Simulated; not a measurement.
# Ba3In2O6, a composed functional: a self-consistent calculation at fixed positions

Program: an electronic-structure code (development build), plane waves with its own PAW datasets. The cell matches entry 1534598 of the Crystallography Open Database, at 1.039 times its volume per atom.

## Input

Lengths are in Å, energies in eV and positions fractional. Keys for the starting density, mixing and convergence are left out.

```yaml
crystal:
  lattice:
    - [0.0, 4.246534, 0.0]
    - [4.246534, 0.0, 0.0]
    - [2.123267, 2.123267, -10.984268]
  atoms:
    - { symbol: Ba, position: [0.5, 0.5, 0.0] }
    - { symbol: In, position: [0.10234, 0.10234, 0.79532] }
    - { symbol: In, position: [0.89766, 0.89766, 0.20468] }
    - { symbol: O, position: [0.1976, 0.1976, 0.6048] }
    - { symbol: O, position: [0.8024, 0.8024, 0.3952] }
    - { symbol: Ba, position: [0.68335, 0.68335, 0.6333] }
    - { symbol: Ba, position: [0.31665, 0.31665, 0.3667] }
    - { symbol: O, position: [0.0833, 0.5833, 0.8334] }
    - { symbol: O, position: [0.5833, 0.0833, 0.8334] }
    - { symbol: O, position: [0.9167, 0.4167, 0.1666] }
    - { symbol: O, position: [0.4167, 0.9167, 0.1666] }
kpoints:
  mp_grid: { grid: [4, 4, 2], shift: [0.5, 0.5, 0.5] }
magnetization:
  spin_polarized: false
scf:
  occupations: { method: fermi_dirac }
  lower_state_search: "off"
hamiltonian:
  pseudopotentials: { kind: paw }
  xc: { exchange: r2scan, correlation: pbesol }
basis:
  ecutwfc: 500
```

## Result

- Free energy: -32596.3042 eV per cell, -2963.3004 eV per atom (its zero depends on the PAW datasets)
- Energy extrapolated to zero smearing: -32596.3042 eV per cell
- Valence electrons: 92
- k-points at the start of the run: 10
- Spin: not polarised

Electrons near each atom are the smooth valence density's integral over a sphere (radii in Å: Ba 1.40, In 1.40, O 0.95). The spheres may overlap, only waves up to 11 Å⁻¹ are summed, and the values aren't ionic charges.

| Atom | Electrons |
|---|---|
| Ba 1 | 7.39 |
| In 2 | 11.61 |
| In 3 | 11.61 |
| O 4 | 5.65 |
| O 5 | 5.65 |
| Ba 6 | 7.34 |
| Ba 7 | 7.34 |
| O 8 | 5.69 |
| O 9 | 5.69 |
| O 10 | 5.69 |
| O 11 | 5.69 |

Long-wave Fourier components of the smooth valence density, as its integral over the cell times exp(-iG·r), in electrons:

| h k l | d, Å | Re | Im |
|---|---|---|---|
| 0 0 1 | 10.984 | 6.35 | 0.00 |
| 0 0 2 | 5.492 | -21.0 | 0.00 |
| 0 1 0 | 4.169 | 8.40 | 0.00 |
| 0 1 1 | 4.169 | 8.40 | 0.00 |
| 1 0 0 | 4.169 | 8.40 | 0.00 |
| 1 0 1 | 4.169 | 8.40 | 0.00 |
| 0 1 2 | 3.674 | -10.6 | 0.00 |
| 0 1 -1 | 3.674 | -10.6 | 0.00 |
| 1 0 2 | 3.674 | -10.6 | 0.00 |
| 1 0 -1 | 3.674 | -10.6 | 0.00 |
| 0 0 3 | 3.661 | -17.4 | 0.00 |
| 0 1 3 | 3.054 | -15.6 | 0.00 |
| 0 1 -2 | 3.054 | -15.6 | 0.00 |
| 1 0 3 | 3.054 | -15.6 | 0.00 |

This state isn't known to be the ground state.
